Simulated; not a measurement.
# PbRb2Cl6, r2SCAN: a self-consistent calculation at fixed positions

Program: an electronic-structure code (development build), plane waves with its own PAW datasets. The cell is a known structure type with other elements put in, then strained and with its atoms displaced. It was generated, and needn't be a real material.

## Input

Lengths are in Å, energies in eV and positions fractional. Keys for the starting density, mixing and convergence are left out.

```yaml
crystal:
  lattice:
    - [0.005235, 5.242875, 5.410269]
    - [5.308136, 0.043189, 5.372315]
    - [5.318345, 5.21513, 0.03298]
  atoms:
    - { symbol: Pb, position: [0.990078, 0.016221, 0.983248] }
    - { symbol: Rb, position: [0.247265, 0.242706, 0.227802] }
    - { symbol: Rb, position: [0.738011, 0.766142, 0.768132] }
    - { symbol: Cl, position: [0.734588, 0.243979, 0.276873] }
    - { symbol: Cl, position: [0.233897, 0.748645, 0.252366] }
    - { symbol: Cl, position: [0.245176, 0.734856, 0.770161] }
    - { symbol: Cl, position: [0.733018, 0.245937, 0.781767] }
    - { symbol: Cl, position: [0.225473, 0.244353, 0.75251] }
    - { symbol: Cl, position: [0.767136, 0.757766, 0.261549] }
kpoints:
  mp_grid: { grid: [3, 3, 3], shift: [0.0, 0.5, 0.5] }
magnetization:
  spin_polarized: false
scf:
  occupations: { method: fermi_dirac, width: 0.0275 }
  lower_state_search: "off"
hamiltonian:
  pseudopotentials: { kind: paw }
  xc: r2scan
basis:
  ecutwfc: 500
```

## Result

- Free energy: -24991.5528 eV per cell, -2776.8392 eV per atom (its zero depends on the PAW datasets)
- Energy extrapolated to zero smearing: -24991.5528 eV per cell
- Valence electrons: 74
- k-points at the start of the run: 14
- Spin: not polarised

Electrons near each atom are the smooth valence density's integral over a sphere (radii in Å: Pb 1.40, Rb 1.40, Cl 1.28). The spheres may overlap, only waves up to 11 Å⁻¹ are summed, and the values aren't ionic charges.

| Atom | Electrons |
|---|---|
| Pb 1 | 11.89 |
| Rb 2 | 7.43 |
| Rb 3 | 7.42 |
| Cl 4 | 6.15 |
| Cl 5 | 6.15 |
| Cl 6 | 6.16 |
| Cl 7 | 6.22 |
| Cl 8 | 6.19 |
| Cl 9 | 6.17 |

Long-wave Fourier components of the smooth valence density, as the integral over the cell of the density times exp(-iG·r), in electrons:

| h k l | d, Å | Re | Im |
|---|---|---|---|
| 1 1 1 | 6.147 | 12.3 | 0.55 |
| 1 0 0 | 6.139 | 12.2 | 0.71 |
| 0 0 1 | 6.096 | 13.7 | 0.95 |
| 0 1 0 | 6.080 | 12.7 | -1.10 |
| 1 1 0 | 5.374 | 9.03 | 2.01 |
| 0 1 1 | 5.311 | 9.01 | -0.43 |
| 1 0 1 | 5.207 | 8.71 | -0.13 |
| 1 0 -1 | 3.779 | 10.2 | -0.72 |
| 1 2 1 | 3.776 | 10.2 | -0.17 |
| 2 1 1 | 3.765 | 10.7 | 1.34 |
| 1 1 2 | 3.724 | 9.68 | 3.68 |
| 0 1 -1 | 3.715 | 9.95 | -1.82 |
| 1 -1 0 | 3.712 | 9.96 | 1.74 |
| 2 2 1 | 3.240 | 7.43 | 0.41 |

This state isn't known to be the ground state.
